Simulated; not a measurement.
# Ni4B2, r2SCAN: a self-consistent calculation at fixed positions

Program: an electronic-structure code (development build), plane waves with its own PAW datasets. The cell is a slab in vacuum. It was generated, and needn't be a real material.

## Input

Lengths are in Å, energies in eV and positions fractional. Keys for the starting density, mixing and convergence are left out.

```yaml
crystal:
  lattice:
    - [4.267632, 0.0, 0.0]
    - [-1.971538, -3.672326, 0.0]
    - [0.0, 0.0, 13.425479]
  atoms:
    - { symbol: Ni, position: [0.142289, 0.131994, 0.134381] }
    - { symbol: Ni, position: [0.788105, 0.513011, 0.037893] }
    - { symbol: Ni, position: [0.583317, 0.682276, 0.213618] }
    - { symbol: Ni, position: [0.49455, 0.788989, 0.042811] }
    - { symbol: B, position: [0.064945, 0.672081, 0.170362] }
    - { symbol: B, position: [0.594409, 0.146335, 0.1775] }
kpoints:
  mp_grid: { grid: [5, 5, 1], shift: [0.5, 0.0, 0.0] }
magnetization:
  spin_polarized: false
scf:
  occupations: { method: cold, width: 0.0238 }
  lower_state_search: "off"
hamiltonian:
  pseudopotentials: { kind: paw }
  xc: r2scan
basis:
  ecutwfc: 500
```

## Result

- Free energy: -23689.0861 eV per cell, -3948.1810 eV per atom (its zero depends on the PAW datasets)
- Energy extrapolated to zero smearing: -23689.0862 eV per cell
- Valence electrons: 78
- k-points at the start of the run: 13
- Spin: not polarised

Electrons near each atom are the smooth valence density's integral over a sphere (radii in Å: Ni 1.38, B 1.15). The spheres may overlap, only waves up to 11 Å⁻¹ are summed, and the values aren't ionic charges.

| Atom | Electrons |
|---|---|
| Ni 1 | 18.07 |
| Ni 2 | 17.79 |
| Ni 3 | 17.89 |
| Ni 4 | 17.76 |
| B 5 | 2.87 |
| B 6 | 2.78 |

Long-wave Fourier components of the smooth valence density, as the integral over the cell of the density times exp(-iG·r), in electrons:

| h k l | d, Å | Re | Im |
|---|---|---|---|
| 0 0 1 | 13.425 | 52.7 | -44.5 |
| 0 0 2 | 6.713 | 9.42 | -44.8 |
| 0 0 3 | 4.475 | -4.29 | -18.0 |
| 1 0 0 | 3.760 | -14.7 | 9.99 |
| 0 1 0 | 3.672 | -6.87 | 18.2 |
| 1 0 1 | 3.621 | -5.33 | 16.0 |
| 1 0 -1 | 3.621 | -9.51 | -0.97 |
| 1 -1 0 | 3.619 | 17.4 | 5.57 |
| 0 1 1 | 3.542 | 3.66 | 11.5 |
| 0 1 -1 | 3.542 | -14.5 | 10.1 |
| 1 -1 1 | 3.494 | 11.5 | -18.1 |
| 1 -1 -1 | 3.494 | -1.41 | 18.3 |
| 0 0 4 | 3.356 | 8.75 | -6.71 |
| 1 0 2 | 3.280 | -0.71 | 8.83 |

This state isn't known to be the ground state. Spin polarisation was switched off, and a magnetic state may lie much lower.
